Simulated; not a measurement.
# In3Sr3Cr3, PBE: a self-consistent calculation at fixed positions

Program: an electronic-structure code (development build), plane waves with its own PAW datasets. The cell is a known structure type with other elements put in, then strained and with its atoms displaced. It was generated, and needn't be a real material.

## Input

Lengths are in Å, energies in eV and positions fractional. Keys for the starting density, mixing and convergence are left out.

```yaml
crystal:
  lattice:
    - [3.829044, 6.632893, -0.009811]
    - [-3.8359, 6.636851, -0.02024]
    - [0.005358, -0.008913, 3.947316]
  atoms:
    - { symbol: In, position: [0.273237, 0.746684, 0.025767] }
    - { symbol: In, position: [0.747993, 0.031262, 0.022258] }
    - { symbol: In, position: [0.986364, 0.268932, 0.039941] }
    - { symbol: Sr, position: [0.594834, 0.428591, 0.505653] }
    - { symbol: Sr, position: [0.39829, 0.010639, 0.514815] }
    - { symbol: Sr, position: [0.986029, 0.596695, 0.452799] }
    - { symbol: Cr, position: [0.003652, 0.990644, 0.557439] }
    - { symbol: Cr, position: [0.309375, 0.339571, 0.057175] }
    - { symbol: Cr, position: [0.658133, 0.669764, 0.987524] }
kpoints:
  mp_grid: { grid: [3, 3, 5], shift: [0.0, 0.0, 0.5] }
magnetization:
  spin_polarized: false
scf:
  occupations: { method: fermi_dirac }
  lower_state_search: "off"
hamiltonian:
  pseudopotentials: { kind: paw }
  xc: pbe
basis:
  ecutwfc: 420
```

## Result

- Free energy: -37551.1875 eV per cell, -4172.3542 eV per atom (its zero depends on the PAW datasets)
- Energy extrapolated to zero smearing: -37550.8221 eV per cell
- Valence electrons: 111
- k-points at the start of the run: 23
- Spin: not polarised

Electrons near each atom are the smooth valence density's integral over a sphere (radii in Å: In 1.40, Sr 1.40, Cr 1.40). The spheres may overlap, only waves up to 11 Å⁻¹ are summed, and the values aren't ionic charges.

| Atom | Electrons |
|---|---|
| In 1 | 11.66 |
| In 2 | 11.61 |
| In 3 | 11.66 |
| Sr 4 | 8.26 |
| Sr 5 | 8.23 |
| Sr 6 | 8.26 |
| Cr 7 | 13.25 |
| Cr 8 | 13.12 |
| Cr 9 | 13.21 |

Long-wave Fourier components of the smooth valence density, as its integral over the cell times exp(-iG·r), in electrons:

| h k l | d, Å | Re | Im |
|---|---|---|---|
| 0 1 0 | 6.640 | 3.37 | -0.45 |
| 1 1 0 | 6.635 | 6.30 | -3.75 |
| 1 0 0 | 6.634 | 5.47 | 0.06 |
| 0 0 1 | 3.947 | 20.1 | -5.21 |
| 1 2 0 | 3.833 | 19.3 | 10.9 |
| 1 -1 0 | 3.833 | 13.3 | 8.51 |
| 2 1 0 | 3.829 | 13.3 | -0.30 |
| 0 1 -1 | 3.400 | -4.88 | -7.25 |
| 1 1 -1 | 3.399 | -10.2 | -6.54 |
| 1 0 1 | 3.392 | -11.6 | 0.87 |
| 1 0 -1 | 3.392 | -4.51 | -0.13 |
| 0 1 1 | 3.386 | -12.6 | 4.47 |
| 1 1 1 | 3.386 | -3.40 | 3.46 |
| 0 2 0 | 3.320 | 1.82 | -1.34 |

This state isn't known to be the ground state.
